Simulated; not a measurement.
# SnRb2I6, PBEsol: a self-consistent calculation at fixed positions

Program: an electronic-structure code (development build), plane waves with its own PAW datasets. The cell is strained, with displaced atoms. It was generated, and needn't be a real material.

## Input

Lengths are in Å, energies in eV and positions fractional. Keys for the starting density, mixing and convergence are left out.

```yaml
crystal:
  lattice:
    - [0.081569, 5.503184, 5.511998]
    - [5.738522, -0.080628, 5.674195]
    - [5.723077, 5.649935, -0.065182]
  atoms:
    - { symbol: Sn, position: [0.012117, 0.997423, 0.994794] }
    - { symbol: Rb, position: [0.253074, 0.245818, 0.25407] }
    - { symbol: Rb, position: [0.754244, 0.742476, 0.752277] }
    - { symbol: I, position: [0.753677, 0.249961, 0.245064] }
    - { symbol: I, position: [0.253243, 0.747255, 0.249504] }
    - { symbol: I, position: [0.235293, 0.754503, 0.755051] }
    - { symbol: I, position: [0.756248, 0.248032, 0.747001] }
    - { symbol: I, position: [0.239393, 0.244085, 0.763173] }
    - { symbol: I, position: [0.756912, 0.754871, 0.239008] }
kpoints:
  mp_grid: { grid: [3, 3, 3], shift: [0.0, 0.5, 0.0] }
magnetization:
  spin_polarized: false
scf:
  occupations: { method: fermi_dirac, width: 0.0362 }
  lower_state_search: "off"
hamiltonian:
  pseudopotentials: { kind: paw }
  xc: pbesol
basis:
  ecutwfc: 420
```

## Result

- Free energy: -56984.9004 eV per cell, -6331.6556 eV per atom (its zero depends on the PAW datasets)
- Energy extrapolated to zero smearing: -56984.9003 eV per cell
- Valence electrons: 134
- k-points at the start of the run: 14
- Spin: not polarised

Electrons near each atom are the smooth valence density's integral over a sphere (radii in Å: Sn 1.40, Rb 1.40, I 1.40). The spheres may overlap, only waves up to 11 Å⁻¹ are summed, and the values aren't ionic charges.

| Atom | Electrons |
|---|---|
| Sn 1 | 12.28 |
| Rb 2 | 7.43 |
| Rb 3 | 7.43 |
| I 4 | 15.11 |
| I 5 | 15.12 |
| I 6 | 15.13 |
| I 7 | 15.12 |
| I 8 | 15.15 |
| I 9 | 15.12 |

Long-wave Fourier components of the smooth valence density, as the integral over the cell of the density times exp(-iG·r), in electrons:

| h k l | d, Å | Re | Im |
|---|---|---|---|
| 0 1 0 | 6.616 | 13.4 | 0.17 |
| 0 0 1 | 6.593 | 15.0 | 0.35 |
| 1 1 1 | 6.489 | 12.4 | -0.30 |
| 1 0 0 | 6.366 | 15.7 | -0.76 |
| 0 1 1 | 5.689 | 26.6 | 1.40 |
| 1 1 0 | 5.622 | 26.7 | -1.15 |
| 1 0 1 | 5.613 | 26.5 | 1.75 |
| 0 1 -1 | 4.055 | -3.94 | -0.21 |
| 1 2 1 | 4.034 | -4.06 | 0.06 |
| 1 1 2 | 4.020 | -4.15 | -0.89 |
| 1 -1 0 | 3.971 | -4.03 | -1.47 |
| 1 0 -1 | 3.964 | -3.78 | -3.43 |
| 2 1 1 | 3.894 | -4.12 | 0.35 |
| 1 2 0 | 3.444 | 5.39 | -0.44 |

This state isn't known to be the ground state.
